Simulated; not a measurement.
# CdEu, PBE: a self-consistent calculation at fixed positions

Program: an electronic-structure code (development build), plane waves with its own PAW datasets. The cell is a known structure type with other elements put in, then strained and with its atoms displaced. It was generated, and needn't be a real material.

## Input

Lengths are in Å, energies in eV and positions fractional. Keys for the starting density, mixing and convergence are left out.

```yaml
crystal:
  lattice:
    - [4.041681, 0.087168, 0.063213]
    - [0.087168, 3.753086, -0.054209]
    - [0.063213, -0.054209, 3.904024]
  atoms:
    - { symbol: Cd, position: [0.989862, 0.955153, 0.067377] }
    - { symbol: Eu, position: [0.567026, 0.555121, 0.550631] }
kpoints:
  mp_grid: { grid: [5, 5, 5], shift: [0.0, 0.5, 0.5] }
magnetization:
  spin_polarized: false
scf:
  occupations: { method: fermi_dirac }
  lower_state_search: "off"
hamiltonian:
  pseudopotentials: { kind: paw }
  xc: pbe
basis:
  ecutwfc: 420
```

## Result

- Free energy: -17014.6932 eV per cell, -8507.3466 eV per atom (its zero depends on the PAW datasets)
- Energy extrapolated to zero smearing: -17014.2582 eV per cell
- Valence electrons: 37
- k-points at the start of the run: 63
- Spin: not polarised

Electrons near each atom are the smooth valence density's integral over a sphere (radii in Å: Cd 1.40, Eu 1.40). The spheres may overlap, only waves up to 11 Å⁻¹ are summed, and the values aren't ionic charges.

| Atom | Electrons |
|---|---|
| Cd 1 | 18.80 |
| Eu 2 | 14.73 |

Long-wave Fourier components of the smooth valence density, as its integral over the cell times exp(-iG·r), in electrons:

| h k l | d, Å | Re | Im |
|---|---|---|---|
| 1 0 0 | 4.037 | 4.94 | 5.92 |
| 0 0 1 | 3.901 | 3.14 | -2.77 |
| 0 1 0 | 3.749 | 4.03 | 8.16 |
| 1 0 1 | 2.853 | 18.9 | -10.7 |
| 1 1 0 | 2.812 | 18.6 | -1.93 |
| 1 0 -1 | 2.760 | 20.0 | 4.99 |
| 0 1 -1 | 2.744 | 18.4 | 7.90 |
| 1 -1 0 | 2.687 | 20.7 | -3.32 |
| 0 1 1 | 2.664 | 18.9 | -7.04 |
| 1 1 1 | 2.282 | 7.19 | 5.63 |
| 1 1 -1 | 2.280 | 1.05 | 10.5 |
| 1 -1 1 | 2.259 | 1.79 | -3.55 |
| 1 -1 -1 | 2.170 | 3.28 | 0.41 |
| 2 0 0 | 2.018 | 13.2 | -3.32 |

This state isn't known to be the ground state.
